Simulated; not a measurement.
# Zr3In, a composed functional: a self-consistent calculation at fixed positions

Program: an electronic-structure code (development build), plane waves with its own PAW datasets. The cell is strained, with displaced atoms. It was generated, and needn't be a real material.

## Input

Lengths are in Å, energies in eV and positions fractional. Keys for the starting density, mixing and convergence are left out.

```yaml
crystal:
  lattice:
    - [4.459663, 0.158895, -0.072794]
    - [0.158895, 4.35166, -0.008986]
    - [-0.072794, -0.008986, 4.360786]
  atoms:
    - { symbol: Zr, position: [0.059457, 0.45071, 0.526162] }
    - { symbol: Zr, position: [0.490315, 0.979833, 0.496351] }
    - { symbol: Zr, position: [0.507907, 0.450324, 0.005223] }
    - { symbol: In, position: [0.0209, 0.052853, 0.049523] }
kpoints:
  mp_grid: { grid: [4, 4, 4], shift: [0.5, 0.5, 0.5] }
magnetization:
  spin_polarized: false
scf:
  occupations: { method: fermi_dirac }
  lower_state_search: "off"
hamiltonian:
  pseudopotentials: { kind: paw }
  xc: { exchange: { pbe: 0.2, slater: 0.8 }, correlation: pbesol }
basis:
  ecutwfc: 420
```

## Result

- Free energy: -17662.0227 eV per cell, -4415.5057 eV per atom (its zero depends on the PAW datasets)
- Energy extrapolated to zero smearing: -17661.9678 eV per cell
- Valence electrons: 49
- k-points at the start of the run: 32
- Spin: not polarised

Electrons near each atom are the smooth valence density's integral over a sphere (radii in Å: Zr 1.40, In 1.40). The spheres may overlap, only waves up to 11 Å⁻¹ are summed, and the values aren't ionic charges.

| Atom | Electrons |
|---|---|
| Zr 1 | 10.28 |
| Zr 2 | 10.22 |
| Zr 3 | 10.22 |
| In 4 | 11.87 |

Long-wave Fourier components of the smooth valence density, as its integral over the cell times exp(-iG·r), in electrons:

| h k l | d, Å | Re | Im |
|---|---|---|---|
| 1 0 0 | 4.449 | 0.78 | -4.56 |
| 0 0 1 | 4.359 | 1.07 | -2.12 |
| 0 1 0 | 4.343 | 1.66 | -7.34 |
| 1 1 0 | 3.226 | 0.72 | -2.68 |
| 1 0 -1 | 3.166 | 1.70 | 3.11 |
| 0 1 -1 | 3.080 | 1.42 | -0.04 |
| 0 1 1 | 3.073 | 0.39 | -6.31 |
| 1 0 1 | 3.064 | 1.79 | 0.84 |
| 1 -1 0 | 3.002 | 2.51 | 3.53 |
| 1 1 -1 | 2.625 | 21.2 | 1.76 |
| 1 1 1 | 2.562 | 18.6 | -3.49 |
| 1 -1 -1 | 2.496 | 18.3 | -1.11 |
| 1 -1 1 | 2.449 | 17.6 | -5.91 |
| 2 0 0 | 2.224 | 15.7 | -3.83 |

This state isn't known to be the ground state.
